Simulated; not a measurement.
# RuF6, PBEsol with spin-orbit coupling: a self-consistent calculation at fixed positions

Program: an electronic-structure code (development build), plane waves with its own PAW datasets. The cell is a crystal's, with a point defect. It was generated, and needn't be a real material.

## Input

Lengths are in Å, energies in eV and positions fractional. Keys for the starting density, mixing and convergence are left out.

```yaml
crystal:
  lattice:
    - [0.072948, -2.822615, 4.043983]
    - [2.272585, -1.60831, -3.987142]
    - [3.303263, 1.615531, 4.088158]
  atoms:
    - { symbol: Ru, position: [0.495418, 0.470003, 0.485052], spin: 2, spin_axis: [0.60075, 0.29381, 0.74349] }
    - { symbol: F, position: [0.402118, 0.909798, 0.766553] }
    - { symbol: F, position: [0.076955, 0.236097, 0.777926] }
    - { symbol: F, position: [0.755175, 0.614992, 0.743664] }
    - { symbol: F, position: [0.598588, 0.113234, 0.235349] }
    - { symbol: F, position: [0.877841, 0.725716, 0.250449] }
    - { symbol: F, position: [0.259784, 0.425029, 0.253575] }
kpoints:
  mp_grid: { grid: [5, 5, 4], shift: [0.5, 0.0, 0.0] }
magnetization:
  noncollinear: true
  spin_orbit: true
scf:
  occupations: { method: fermi_dirac, width: 0.0216 }
hamiltonian:
  pseudopotentials: { kind: paw_fr }
  xc: pbesol
basis:
  ecutwfc: 420
```

## Result

- Free energy: -10612.5509 eV per cell, -1516.0787 eV per atom (its zero depends on the PAW datasets)
- Energy extrapolated to zero smearing: -10612.5460 eV per cell
- Valence electrons: 58
- k-points at the start of the run: 100
- Spin: spinor wavefunctions
- Total spin moment of the cell: about (-1.4, -0.1, 1.4) μB

Electrons near each atom are the smooth valence density's integral over a sphere (radii in Å: Ru 1.40, F 0.96). The spheres may overlap, only waves up to 11 Å⁻¹ are summed, and the values aren't ionic charges. The spin moments are the program's own, under a smooth weight round each atom that overlaps its neighbours', so an atom can show some of a neighbour's spin and they needn't add up to the total.

| Atom | Electrons | Spin moment (x, y, z), μB |
|---|---|---|
| Ru 1 | 15.19 | -0.87, -0.04, 0.94 |
| F 2 | 6.49 | 0.01, 0.00, -0.01 |
| F 3 | 6.49 | -0.07, 0.00, 0.07 |
| F 4 | 6.52 | -0.11, -0.01, 0.12 |
| F 5 | 6.60 | -0.17, -0.01, 0.17 |
| F 6 | 6.56 | -0.14, 0.00, 0.15 |
| F 7 | 6.54 | -0.13, -0.01, 0.15 |

Long-wave Fourier components of the smooth valence density, as the integral over the cell of the density times exp(-iG·r), in electrons:

| h k l | d, Å | Re | Im |
|---|---|---|---|
| 0 0 1 | 4.728 | -10.3 | -1.14 |
| 1 0 0 | 4.122 | -11.8 | 1.07 |
| 0 1 0 | 4.118 | -11.9 | -1.60 |
| 1 -1 1 | 4.033 | -12.5 | 2.06 |
| 1 0 1 | 3.736 | 12.5 | 2.09 |
| 0 1 -1 | 3.627 | 13.8 | -2.93 |
| 1 -1 0 | 3.619 | 12.1 | -1.84 |
| 0 1 1 | 2.759 | 7.67 | 3.80 |
| 1 0 -1 | 2.716 | 6.79 | -2.36 |
| 1 -1 2 | 2.711 | 5.04 | 1.29 |
| 1 1 0 | 2.506 | -6.20 | 1.24 |
| 2 -1 1 | 2.464 | -5.12 | -1.00 |
| 1 -2 1 | 2.431 | -7.60 | -2.38 |
| 1 0 2 | 2.398 | -4.45 | -1.53 |

This state isn't known to be the ground state.
